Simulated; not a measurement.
# TeO2Dy2, r2SCAN +U: a self-consistent calculation at fixed positions

Program: an electronic-structure code (development build), plane waves with its own PAW datasets. The cell is disordered. It was generated, and needn't be a real material.

## Input

Lengths are in Å, energies in eV and positions fractional. Keys for the starting density, mixing and convergence are left out.

```yaml
crystal:
  lattice:
    - [4.570307, 0.8867, -0.277296]
    - [0.175717, 5.142001, -0.216874]
    - [-0.020914, -0.436443, 4.201828]
  atoms:
    - { symbol: Te, position: [0.670303, 0.559602, 0.170787] }
    - { symbol: O, position: [0.968849, 0.365968, 0.775478] }
    - { symbol: O, position: [0.282419, 0.594669, 0.830629] }
    - { symbol: Dy, position: [0.263066, 0.215237, 0.275466] }
    - { symbol: Dy, position: [0.800716, 0.927776, 0.749512] }
kpoints:
  mp_grid: { grid: [4, 4, 4], shift: [0.0, 0.0, 0.0] }
magnetization:
  spin_polarized: false
scf:
  occupations: { method: fermi_dirac, width: 0.0182 }
hamiltonian:
  pseudopotentials: { kind: paw }
  xc: r2scan
  hubbard:
    projectors: all-electron-ortho-atomic
    sites: [{ species: Dy, l: f, u_eff: 4.11 }]
basis:
  ecutwfc: 500
```

## Result

- Free energy: -29356.3657 eV per cell, -5871.2731 eV per atom (its zero depends on the PAW datasets)
- Energy extrapolated to zero smearing: -29356.3641 eV per cell
- Valence electrons: 68
- k-points at the start of the run: 36
- Spin: not polarised

Electrons near each atom are the smooth valence density's integral over a sphere (radii in Å: Te 1.40, O 0.95, Dy 1.40). The spheres may overlap, only waves up to 11 Å⁻¹ are summed, and the values aren't ionic charges.

| Atom | Electrons |
|---|---|
| Te 1 | 14.26 |
| O 2 | 5.60 |
| O 3 | 5.51 |
| Dy 4 | 17.98 |
| Dy 5 | 17.98 |

Eigenvalues of the Hubbard occupation matrices (for one spin):

- Dy 4 4f: 0.00 0.00 0.95 0.98 0.99 0.99 1.00
- Dy 5 4f: 0.00 0.00 0.96 0.98 0.99 0.99 1.00

Long-wave Fourier components of the smooth valence density, as its integral over the cell times exp(-iG·r), in electrons:

| h k l | d, Å | Re | Im |
|---|---|---|---|
| 0 1 0 | 4.974 | -1.90 | -5.07 |
| 1 0 0 | 4.537 | 1.95 | 5.89 |
| 0 0 1 | 4.174 | 6.42 | -0.59 |
| 1 1 0 | 3.785 | -14.0 | 0.60 |
| 0 1 -1 | 3.424 | 7.38 | -6.71 |
| 1 0 -1 | 3.156 | 13.1 | -9.02 |
| 1 -1 0 | 3.040 | 23.1 | 6.45 |
| 1 1 -1 | 3.028 | 25.3 | -13.7 |
| 0 1 1 | 3.010 | -20.6 | 14.5 |
| 1 0 1 | 2.994 | -16.0 | 16.5 |
| 1 1 1 | 2.623 | -15.9 | 6.74 |
| 1 -1 1 | 2.511 | -21.4 | -12.2 |
| 0 2 0 | 2.487 | 3.19 | -0.87 |
| 1 2 0 | 2.412 | -12.8 | 29.1 |

This state isn't known to be the ground state.
